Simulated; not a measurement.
# Ba3In2Cl2O5, PBE: a self-consistent calculation at fixed positions

Program: an electronic-structure code (development build), plane waves with its own PAW datasets. The cell is strained, with displaced atoms. It was generated, and needn't be a real material.

## Input

Lengths are in Å, energies in eV and positions fractional. Keys for the starting density, mixing and convergence are left out.

```yaml
crystal:
  lattice:
    - [0.092037, 4.116003, 0.019795]
    - [4.111323, 0.092037, 0.065587]
    - [1.908684, 2.045771, -12.083593]
  atoms:
    - { symbol: Ba, position: [0.504239, 0.488625, 0.007043] }
    - { symbol: Ba, position: [0.33431, 0.324142, 0.317044] }
    - { symbol: Ba, position: [0.64877, 0.665502, 0.678903] }
    - { symbol: In, position: [0.08209, 0.078378, 0.83354] }
    - { symbol: In, position: [0.92612, 0.926959, 0.164444] }
    - { symbol: Cl, position: [0.208543, 0.197933, 0.597969] }
    - { symbol: Cl, position: [0.785342, 0.801954, 0.418693] }
    - { symbol: O, position: [0.591229, 0.094785, 0.812695] }
    - { symbol: O, position: [0.08194, 0.590696, 0.811139] }
    - { symbol: O, position: [0.41943, 0.901825, 0.180305] }
    - { symbol: O, position: [0.908155, 0.382968, 0.183327] }
    - { symbol: O, position: [0.01033, 0.015789, 0.001978] }
kpoints:
  mp_grid: { grid: [5, 5, 2], shift: [0.0, 0.0, 0.5] }
magnetization:
  spin_polarized: false
scf:
  occupations: { method: fermi_dirac }
  lower_state_search: "off"
hamiltonian:
  pseudopotentials: { kind: paw }
  xc: pbe
basis:
  ecutwfc: 420
```

## Result

- Free energy: -34052.8180 eV per cell, -2837.7348 eV per atom (its zero depends on the PAW datasets)
- Energy extrapolated to zero smearing: -34052.8180 eV per cell
- Valence electrons: 100
- k-points at the start of the run: 25
- Spin: not polarised

Electrons near each atom are the smooth valence density's integral over a sphere (radii in Å: Ba 1.40, In 1.40, Cl 1.28, O 0.95). The spheres may overlap, only waves up to 11 Å⁻¹ are summed, and the values aren't ionic charges.

| Atom | Electrons |
|---|---|
| Ba 1 | 7.38 |
| Ba 2 | 7.47 |
| Ba 3 | 7.49 |
| In 4 | 11.97 |
| In 5 | 12.17 |
| Cl 6 | 6.30 |
| Cl 7 | 6.27 |
| O 8 | 5.73 |
| O 9 | 5.73 |
| O 10 | 5.74 |
| O 11 | 5.76 |
| O 12 | 5.76 |

Long-wave Fourier components of the smooth valence density, as its integral over the cell times exp(-iG·r), in electrons:

| h k l | d, Å | Re | Im |
|---|---|---|---|
| 0 0 1 | 12.121 | 18.1 | 0.34 |
| 0 0 2 | 6.061 | -17.7 | -2.33 |
| 0 1 0 | 4.070 | 14.7 | -1.93 |
| 1 0 0 | 4.061 | 12.6 | -0.29 |
| 1 0 1 | 4.049 | 13.1 | -0.32 |
| 0 0 3 | 4.040 | -16.3 | -2.20 |
| 0 1 1 | 4.028 | 11.3 | -1.94 |
| 0 1 -1 | 3.709 | 4.51 | -1.01 |
| 1 0 -1 | 3.678 | 3.83 | -0.54 |
| 1 0 2 | 3.653 | 2.34 | 1.28 |
| 0 1 2 | 3.615 | 2.48 | 0.71 |
| 0 1 -2 | 3.184 | -7.17 | 0.93 |
| 1 0 -2 | 3.150 | -6.99 | 0.24 |
| 1 0 3 | 3.123 | -7.45 | -1.48 |

This state isn't known to be the ground state.
